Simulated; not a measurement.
# Bi2CeBrO4, PBE: a self-consistent calculation at fixed positions

Program: an electronic-structure code (development build), plane waves with its own PAW datasets. The cell is a known structure type with other elements put in, then strained and with its atoms displaced. It was generated, and needn't be a real material.

## Input

Lengths are in Å, energies in eV and positions fractional. Keys for the starting density, mixing and convergence are left out.

```yaml
crystal:
  lattice:
    - [4.021221, 0.021652, -0.041273]
    - [0.021652, 3.999729, -0.010624]
    - [-0.096759, -0.024907, 9.380445]
  atoms:
    - { symbol: Bi, position: [0.478426, 0.525814, 0.709826] }
    - { symbol: Bi, position: [0.489319, 0.472969, 0.272013] }
    - { symbol: Ce, position: [0.9596, 0.999634, 0.994968], spin: 1.0 }
    - { symbol: Br, position: [0.031488, 0.008141, 0.499246] }
    - { symbol: O, position: [0.518814, 0.01204, 0.849498] }
    - { symbol: O, position: [0.97387, 0.500092, 0.844073] }
    - { symbol: O, position: [0.510451, 0.968096, 0.17962] }
    - { symbol: O, position: [0.008241, 0.521184, 0.158606] }
kpoints:
  mp_grid: { grid: [5, 5, 2], shift: [0.0, 0.5, 0.0] }
magnetization:
  spin_polarized: true
scf:
  occupations: { method: fermi_dirac, width: 0.0587 }
hamiltonian:
  pseudopotentials: { kind: paw }
  xc: pbe
basis:
  ecutwfc: 420
```

## Result

- Free energy: -36426.3938 eV per cell, -4553.2992 eV per atom (its zero depends on the PAW datasets)
- Energy extrapolated to zero smearing: -36426.3536 eV per cell
- Valence electrons: 73
- k-points at the start of the run: 26
- Spin: collinear
- Total spin moment of the cell: about 0.8 μB

Electrons near each atom are the smooth valence density's integral over a sphere (radii in Å: Bi 1.40, Ce 1.40, Br 1.40, O 0.95). The spheres may overlap, only waves up to 11 Å⁻¹ are summed, and the values aren't ionic charges. The spin moments are the program's own, from other spheres that don't overlap.

| Atom | Electrons | Spin moment, μB |
|---|---|---|
| Bi 1 | 12.55 | 0.00 |
| Bi 2 | 12.76 | 0.00 |
| Ce 3 | 9.32 | 0.67 |
| Br 4 | 6.05 | 0.00 |
| O 5 | 5.64 | -0.01 |
| O 6 | 5.62 | -0.01 |
| O 7 | 5.68 | -0.01 |
| O 8 | 5.65 | -0.01 |

Long-wave Fourier components of the smooth valence density, as its integral over the cell times exp(-iG·r), in electrons:

| h k l | d, Å | Re | Im |
|---|---|---|---|
| 0 0 1 | 9.379 | 11.3 | -0.63 |
| 0 0 2 | 4.689 | -17.0 | -0.70 |
| 1 0 0 | 4.020 | -9.08 | 0.37 |
| 0 1 0 | 3.999 | -8.66 | 1.05 |
| 1 0 -1 | 3.723 | 6.84 | 2.69 |
| 0 1 -1 | 3.686 | 6.71 | 0.65 |
| 0 1 1 | 3.672 | 4.20 | 0.62 |
| 1 0 1 | 3.668 | 5.72 | 4.38 |
| 0 0 3 | 3.126 | -7.40 | 4.75 |
| 1 0 -2 | 3.084 | 24.7 | 0.37 |
| 0 1 -2 | 3.051 | 18.8 | -3.36 |
| 0 1 2 | 3.035 | 23.8 | 1.99 |
| 1 0 2 | 3.022 | 20.8 | 2.56 |
| 1 1 0 | 2.851 | 3.97 | 2.33 |

This state isn't known to be the ground state. An open f shell has many self-consistent states, and a run often ends in a higher one.
